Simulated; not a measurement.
# Cu2Sr2S4, PBE with spin-orbit coupling: a self-consistent calculation at fixed positions

Program: an electronic-structure code (development build), plane waves with its own PAW datasets. The cell is a known structure type with other elements put in, at an estimated volume. It was generated, and needn't be a real material.

## Input

Lengths are in Å, energies in eV and positions fractional. Keys for the starting density, mixing and convergence are left out.

```yaml
crystal:
  lattice:
    - [1.82979502, 3.16929586, 0.0]
    - [-3.65959004, 6.33859172, 0.0]
    - [-1.82979502, 1.05642831, 7.13860509]
  atoms:
    - { symbol: Cu, position: [0.1527, 0.3473, 0.4581], spin: 1, spin_axis: [-0.24578, 0.1419, 0.95888] }
    - { symbol: Cu, position: [0.1527, 0.8473, 0.4581], spin: 1, spin_axis: [-0.24578, 0.1419, 0.95888] }
    - { symbol: Sr, position: [0.0, 0.0, 0.0] }
    - { symbol: Sr, position: [0.0, 0.5, 0.0] }
    - { symbol: S, position: [0.2703, 0.2297, 0.8109] }
    - { symbol: S, position: [0.2703, 0.7297, 0.8109] }
    - { symbol: S, position: [0.7324, 0.2676, 0.1972] }
    - { symbol: S, position: [0.7324, 0.7676, 0.1972] }
kpoints:
  mp_grid: { grid: [6, 3, 3], shift: [0.0, 0.5, 0.0] }
magnetization:
  noncollinear: true
  spin_orbit: true
scf:
  occupations: { method: gaussian, width: 0.0249 }
hamiltonian:
  pseudopotentials: { kind: paw_fr }
  xc: pbe
basis:
  ecutwfc: 420
```

## Result

- Free energy: -23947.7743 eV per cell, -2993.4718 eV per atom (its zero depends on the PAW datasets)
- Energy extrapolated to zero smearing: -23947.7728 eV per cell
- Valence electrons: 82
- k-points at the start of the run: 54
- Spin: spinor wavefunctions
- Total spin moment of the cell: about (0.0, 0.2, 1.5) μB

Electrons near each atom are the smooth valence density's integral over a sphere (radii in Å: Cu 1.40, Sr 1.40, S 1.32). The spheres may overlap, only waves up to 11 Å⁻¹ are summed, and the values aren't ionic charges. The spin moments are the program's own, under a smooth weight round each atom that overlaps its neighbours', so an atom can show some of a neighbour's spin and they needn't add up to the total.

| Atom | Electrons | Spin moment (x, y, z), μB |
|---|---|---|
| Cu 1 | 17.97 | 0.00, 0.02, 0.18 |
| Cu 2 | 17.97 | 0.00, 0.02, 0.18 |
| Sr 3 | 8.69 | 0.00, 0.01, 0.04 |
| Sr 4 | 8.69 | 0.00, 0.01, 0.04 |
| S 5 | 5.45 | 0.00, 0.02, 0.20 |
| S 6 | 5.45 | 0.00, 0.02, 0.20 |
| S 7 | 5.40 | 0.00, 0.02, 0.17 |
| S 8 | 5.40 | 0.00, 0.02, 0.17 |

Long-wave Fourier components of the smooth valence density, as its integral over the cell times exp(-iG·r), in electrons:

| h k l | d, Å | Re | Im |
|---|---|---|---|
| 0 0 1 | 7.139 | -10.3 | -9.46 |
| 0 0 2 | 3.569 | 27.8 | 16.1 |
| 1 0 0 | 3.135 | 25.5 | -24.2 |
| 0 2 1 | 3.135 | 25.5 | -24.2 |
| 1 2 0 | 3.135 | 25.5 | 24.2 |
| 1 0 -1 | 3.039 | -10.9 | 27.3 |
| 0 2 0 | 3.039 | -10.9 | 27.3 |
| 1 2 1 | 3.039 | -10.9 | -27.3 |
| 1 0 1 | 2.727 | -5.19 | 17.5 |
| 0 2 2 | 2.727 | -5.18 | 17.5 |
| 1 2 -1 | 2.727 | -5.19 | -17.5 |
| 0 2 -1 | 2.548 | 5.48 | -26.8 |
| 1 0 -2 | 2.548 | 5.48 | -26.8 |
| 1 2 2 | 2.548 | 5.48 | 26.8 |

This state isn't known to be the ground state.
